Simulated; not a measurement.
# Ti2F6, a composed functional: a self-consistent calculation at fixed positions

Program: an electronic-structure code (development build), plane waves with its own PAW datasets. The cell is a known structure type with other elements put in, at an estimated volume. It was generated, and needn't be a real material.

## Input

Lengths are in Å, energies in eV and positions fractional. Keys for the starting density, mixing and convergence are left out.

```yaml
crystal:
  lattice:
    - [2.46350156, -4.54004993, 0.0]
    - [2.46350156, -1.60165078, -4.24814714]
    - [5.41522619, 0.0, 0.0]
  atoms:
    - { symbol: Ti, position: [0.0, 0.0, 0.0] }
    - { symbol: Ti, position: [0.5, 0.5, 0.5] }
    - { symbol: F, position: [0.35, 0.75, 0.75] }
    - { symbol: F, position: [0.15, 0.35, 0.75] }
    - { symbol: F, position: [0.75, 0.15, 0.75] }
    - { symbol: F, position: [0.65, 0.25, 0.25] }
    - { symbol: F, position: [0.85, 0.65, 0.25] }
    - { symbol: F, position: [0.25, 0.85, 0.25] }
kpoints:
  mp_grid: { grid: [4, 4, 4], shift: [0.0, 0.0, 0.0] }
magnetization:
  spin_polarized: false
scf:
  occupations: { method: fermi_dirac }
  lower_state_search: "off"
hamiltonian:
  pseudopotentials: { kind: paw }
  xc:
    exchange: { pbe: { weight: 1.0, kappa: 1.228, mu: 0.158 } }
    correlation: { pbe: { weight: 1.0, beta: 0.0877 } }
basis:
  ecutwfc: 420
```

## Result

- Free energy: -9782.2020 eV per cell, -1222.7753 eV per atom (its zero depends on the PAW datasets)
- Energy extrapolated to zero smearing: -9782.0742 eV per cell
- Valence electrons: 66
- k-points at the start of the run: 13
- Spin: not polarised

Electrons near each atom are the smooth valence density's integral over a sphere (radii in Å: Ti 1.40, F 0.96). The spheres may overlap, only waves up to 11 Å⁻¹ are summed, and the values aren't ionic charges.

| Atom | Electrons |
|---|---|
| Ti 1 | 11.83 |
| Ti 2 | 11.83 |
| F 3 | 6.77 |
| F 4 | 6.77 |
| F 5 | 6.77 |
| F 6 | 6.77 |
| F 7 | 6.77 |
| F 8 | 6.77 |

Long-wave Fourier components of the smooth valence density, as its integral over the cell times exp(-iG·r), in electrons:

| h k l | d, Å | Re | Im |
|---|---|---|---|
| 0 1 1 | 3.734 | 24.0 | 0.00 |
| 1 0 1 | 3.734 | 24.0 | 0.00 |
| 1 1 0 | 3.734 | 24.0 | 0.00 |
| 0 1 -1 | 2.702 | 6.89 | 0.00 |
| 1 0 -1 | 2.702 | 6.89 | 0.00 |
| 1 1 2 | 2.702 | 6.89 | 0.00 |
| 1 2 1 | 2.583 | -0.27 | 0.00 |
| 1 -1 0 | 2.583 | -0.27 | 0.00 |
| 2 1 1 | 2.583 | -0.27 | 0.00 |
| 0 0 2 | 2.260 | -15.8 | 0.00 |
| 1 2 0 | 2.242 | 19.0 | 0.00 |
| 1 -1 1 | 2.242 | -19.0 | 0.00 |
| 1 -1 -1 | 2.242 | 19.0 | 0.00 |
| 1 2 2 | 2.242 | -19.0 | 0.00 |

This state isn't known to be the ground state.
